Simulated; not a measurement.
# Ni2Se2, LDA: a self-consistent calculation at fixed positions

Program: an electronic-structure code (development build), plane waves with its own PAW datasets. The cell is a known structure type with other elements put in, at an estimated volume, with no exact symmetry. It was generated, and needn't be a real material.

## Input

Lengths are in Å, energies in eV and positions fractional. Keys for the starting density, mixing and convergence are left out.

```yaml
crystal:
  lattice:
    - [1.955559, 3.267017, 0.076876]
    - [-1.77767, 3.164313, 0.012719]
    - [0.093903, 0.075711, 5.422987]
  atoms:
    - { symbol: Ni, position: [0.986707, 0.922093, 0.981138], spin: 1.19, spin_axis: [0.0, 0.0, 1.0] }
    - { symbol: Ni, position: [0.013173, 0.056288, 0.545979], spin: 1.19, spin_axis: [1.0, 0.0, 0.0] }
    - { symbol: Se, position: [0.281915, 0.441631, 0.282712] }
    - { symbol: Se, position: [0.77551, 0.569095, 0.745992] }
kpoints:
  mp_grid: { grid: [5, 6, 4], shift: [0.5, 0.0, 0.0] }
magnetization:
  noncollinear: true
  spin_orbit: false
scf:
  occupations: { method: methfessel_paxton, width: 0.0736 }
hamiltonian:
  pseudopotentials: { kind: paw }
  xc: lda
basis:
  ecutwfc: 420
```

## Result

The moments were held by a constraint that the input above leaves out: spin_locking {"lock_directions": true}.

- Free energy: -22312.7378 eV per cell, -5578.1845 eV per atom (its zero depends on the PAW datasets)
- Energy extrapolated to zero smearing: -22312.7379 eV per cell
- Valence electrons: 68
- k-points at the start of the run: 62
- Spin: spinor wavefunctions, with every site's spin moment under 0.01 μB

Electrons near each atom are the smooth valence density's integral over a sphere (radii in Å: Ni 1.38, Se 1.40). The spheres may overlap, only waves up to 11 Å⁻¹ are summed, and the values aren't ionic charges.

| Atom | Electrons |
|---|---|
| Ni 1 | 17.82 |
| Ni 2 | 18.33 |
| Se 3 | 15.05 |
| Se 4 | 15.66 |

Long-wave Fourier components of the smooth valence density, as its integral over the cell times exp(-iG·r), in electrons:

| h k l | d, Å | Re | Im |
|---|---|---|---|
| 0 0 1 | 5.419 | -2.64 | 6.86 |
| 1 0 0 | 3.303 | 27.8 | 0.08 |
| 1 1 0 | 3.211 | 16.3 | 3.47 |
| 0 1 0 | 3.150 | 4.77 | 2.41 |
| 1 0 1 | 2.876 | -19.5 | 13.1 |
| 1 1 1 | 2.795 | 19.3 | 11.2 |
| 1 0 -1 | 2.768 | 20.6 | -5.03 |
| 0 1 -1 | 2.742 | 9.15 | 6.15 |
| 1 1 -1 | 2.731 | -19.0 | 9.84 |
| 0 0 2 | 2.710 | 3.95 | -0.49 |
| 0 1 1 | 2.706 | -5.36 | 15.9 |
| 1 0 2 | 2.141 | 23.1 | -4.77 |
| 1 1 2 | 2.098 | 15.4 | -2.26 |
| 0 1 -2 | 2.070 | 33.8 | 6.96 |
